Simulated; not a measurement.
# O2Pd2, r2SCAN: a self-consistent calculation at fixed positions

Program: an electronic-structure code (development build), plane waves with its own PAW datasets. The cell is strained, with displaced atoms. It was generated, and needn't be a real material.

## Input

Lengths are in Å, energies in eV and positions fractional. Keys for the starting density, mixing and convergence are left out.

```yaml
crystal:
  lattice:
    - [3.033399, 0.01477, 0.015611]
    - [0.01477, 3.044462, -0.007464]
    - [0.027448, -0.013124, 5.321544]
  atoms:
    - { symbol: O, position: [0.969511, 0.925021, 0.222785] }
    - { symbol: O, position: [0.887602, 0.033285, 0.719818] }
    - { symbol: Pd, position: [0.487671, 0.906887, 0.050598], spin: 1.0 }
    - { symbol: Pd, position: [0.992324, 0.550783, 0.449047], spin: 1.0 }
kpoints:
  mp_grid: { grid: [6, 6, 4], shift: [0.5, 0.5, 0.0] }
magnetization:
  spin_polarized: true
scf:
  occupations: { method: fermi_dirac }
hamiltonian:
  pseudopotentials: { kind: paw }
  xc: r2scan
basis:
  ecutwfc: 500
```

## Result

- Free energy: -15101.5069 eV per cell, -3775.3767 eV per atom (its zero depends on the PAW datasets)
- Energy extrapolated to zero smearing: -15101.4686 eV per cell
- Valence electrons: 48
- k-points at the start of the run: 72
- Spin: collinear, with every site's spin moment under 0.01 μB

Electrons near each atom are the smooth valence density's integral over a sphere (radii in Å: O 0.95, Pd 1.40). The spheres may overlap, only waves up to 11 Å⁻¹ are summed, and the values aren't ionic charges.

| Atom | Electrons |
|---|---|
| O 1 | 6.22 |
| O 2 | 5.57 |
| Pd 3 | 18.19 |
| Pd 4 | 18.12 |

Long-wave Fourier components of the smooth valence density, as the integral over the cell of the density times exp(-iG·r), in electrons:

| h k l | d, Å | Re | Im |
|---|---|---|---|
| 0 0 1 | 5.321 | -0.13 | -9.54 |
| 0 1 0 | 3.044 | 6.83 | 11.2 |
| 1 0 0 | 3.033 | 7.52 | 3.38 |
| 0 0 2 | 2.661 | 9.15 | -2.84 |
| 0 1 -1 | 2.648 | 12.0 | 1.92 |
| 1 0 1 | 2.647 | -21.5 | -2.46 |
| 0 1 1 | 2.637 | 22.8 | 3.54 |
| 1 0 -1 | 2.623 | -17.6 | -0.76 |
| 1 1 0 | 2.159 | -8.95 | 0.72 |
| 1 -1 0 | 2.138 | -9.60 | 2.67 |
| 1 0 2 | 2.010 | -4.71 | 4.70 |
| 0 1 -2 | 2.008 | -7.37 | 14.6 |
| 1 1 1 | 2.003 | 0.72 | -1.92 |
| 0 1 2 | 1.998 | -4.75 | -5.51 |

This state isn't known to be the ground state.
